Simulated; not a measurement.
# Hg2Tl4, PBE: a self-consistent calculation at fixed positions

Program: an electronic-structure code (development build), plane waves with its own PAW datasets. The cell is a known structure type with other elements put in, at an estimated volume. It was generated, and needn't be a real material.

## Input

Lengths are in Å, energies in eV and positions fractional. Keys for the starting density, mixing and convergence are left out.

```yaml
crystal:
  lattice:
    - [-3.267534, 3.267534, 2.795141]
    - [3.267534, -3.267534, 2.795141]
    - [3.267534, 3.267534, -2.795141]
  atoms:
    - { symbol: Hg, position: [0.25, 0.25, 0.0] }
    - { symbol: Hg, position: [0.75, 0.75, 0.0] }
    - { symbol: Tl, position: [0.6529, 0.1529, 0.8058] }
    - { symbol: Tl, position: [0.1529, 0.3471, 0.5] }
    - { symbol: Tl, position: [0.3471, 0.8471, 0.1942] }
    - { symbol: Tl, position: [0.8471, 0.6529, 0.5] }
kpoints:
  mp_grid: { grid: [4, 4, 4], shift: [0.0, 0.0, 0.0] }
magnetization:
  spin_polarized: false
scf:
  occupations: { method: fermi_dirac }
  lower_state_search: "off"
hamiltonian:
  pseudopotentials: { kind: paw }
  xc: pbe
basis:
  ecutwfc: 420
```

## Result

- Free energy: -73398.7331 eV per cell, -12233.1222 eV per atom (its zero depends on the PAW datasets)
- Energy extrapolated to zero smearing: -73398.6846 eV per cell
- Valence electrons: 92
- k-points at the start of the run: 13
- Spin: not polarised

Electrons near each atom are the smooth valence density's integral over a sphere (radii in Å: Hg 1.40, Tl 1.40). The spheres may overlap, only waves up to 11 Å⁻¹ are summed, and the values aren't ionic charges.

| Atom | Electrons |
|---|---|
| Hg 1 | 18.94 |
| Hg 2 | 18.94 |
| Tl 3 | 11.51 |
| Tl 4 | 11.51 |
| Tl 5 | 11.51 |
| Tl 6 | 11.51 |

Long-wave Fourier components of the smooth valence density, as its integral over the cell times exp(-iG·r), in electrons:

| h k l | d, Å | Re | Im |
|---|---|---|---|
| 0 0 1 | 4.621 | 19.5 | 0.00 |
| 1 -1 0 | 4.621 | 19.5 | 0.00 |
| 1 -1 1 | 3.268 | 16.3 | 0.00 |
| 1 -1 -1 | 3.268 | 16.3 | 0.00 |
| 1 1 -1 | 2.795 | 2.02 | 0.00 |
| 1 0 1 | 2.590 | -17.8 | 0.00 |
| 0 1 1 | 2.590 | 17.8 | 0.00 |
| 0 1 -2 | 2.590 | -17.8 | 0.00 |
| 1 0 -2 | 2.590 | 17.8 | 0.00 |
| 1 -2 1 | 2.590 | 17.8 | 0.00 |
| 2 -1 0 | 2.590 | 17.8 | 0.00 |
| 1 -2 0 | 2.590 | -17.8 | 0.00 |
| 2 -1 -1 | 2.590 | -17.8 | 0.00 |
| 2 0 -1 | 2.392 | -26.6 | 0.00 |

This state isn't known to be the ground state.
